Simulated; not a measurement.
# RbClO4, LDA: a self-consistent calculation at fixed positions

Program: an electronic-structure code (development build), plane waves with its own PAW datasets. The cell is strained, with displaced atoms. It was generated, and needn't be a real material.

## Input

Lengths are in Å, energies in eV and positions fractional. Keys for the starting density, mixing and convergence are left out.

```yaml
crystal:
  lattice:
    - [-0.016975, 3.880679, 3.893508]
    - [3.871698, -0.010511, 3.887044]
    - [3.877177, 3.879694, -0.01599]
  atoms:
    - { symbol: Rb, position: [0.489606, 0.479331, 0.519108] }
    - { symbol: Cl, position: [0.019664, 0.014322, 0.974322] }
    - { symbol: O, position: [0.102474, 0.156449, 0.144937] }
    - { symbol: O, position: [0.619337, 0.156495, 0.134844] }
    - { symbol: O, position: [0.124302, 0.126598, 0.638807] }
    - { symbol: O, position: [0.127059, 0.59645, 0.152438] }
kpoints:
  mp_grid: { grid: [4, 4, 4], shift: [0.0, 0.5, 0.0] }
magnetization:
  spin_polarized: false
scf:
  occupations: { method: fermi_dirac, width: 0.0112 }
  lower_state_search: "off"
hamiltonian:
  pseudopotentials: { kind: paw }
  xc: lda
total_charge: 1
basis:
  ecutwfc: 420
```

## Result

- Free energy: -6425.3776 eV per cell, -1070.8963 eV per atom (its zero depends on the PAW datasets)
- Energy extrapolated to zero smearing: -6425.3751 eV per cell
- Valence electrons: 39
- k-points at the start of the run: 32
- Spin: not polarised

Electrons near each atom are the smooth valence density's integral over a sphere (radii in Å: Rb 1.40, Cl 1.28, O 0.95). The spheres may overlap, only waves up to 11 Å⁻¹ are summed, and the values aren't ionic charges.

| Atom | Electrons |
|---|---|
| Rb 1 | 7.39 |
| Cl 2 | 7.23 |
| O 3 | 5.29 |
| O 4 | 5.27 |
| O 5 | 5.63 |
| O 6 | 5.22 |

Long-wave Fourier components of the smooth valence density, as its integral over the cell times exp(-iG·r), in electrons:

| h k l | d, Å | Re | Im |
|---|---|---|---|
| 1 0 0 | 4.500 | 6.07 | -7.82 |
| 0 0 1 | 4.498 | 4.74 | -6.75 |
| 0 1 0 | 4.490 | 3.61 | -10.5 |
| 1 1 1 | 4.474 | 6.24 | 5.98 |
| 1 1 0 | 3.898 | 9.10 | 0.10 |
| 1 0 1 | 3.885 | 9.30 | -0.09 |
| 0 1 1 | 3.883 | 7.19 | 0.65 |
| 1 0 -1 | 2.759 | 5.86 | 0.82 |
| 0 1 -1 | 2.755 | 6.14 | -2.28 |
| 1 -1 0 | 2.751 | 6.21 | 0.86 |
| 2 1 1 | 2.748 | 6.26 | 0.53 |
| 1 2 1 | 2.743 | 6.07 | -0.84 |
| 1 1 2 | 2.742 | 6.08 | 0.28 |
| 1 1 -1 | 2.354 | -6.23 | 2.69 |

This state isn't known to be the ground state.
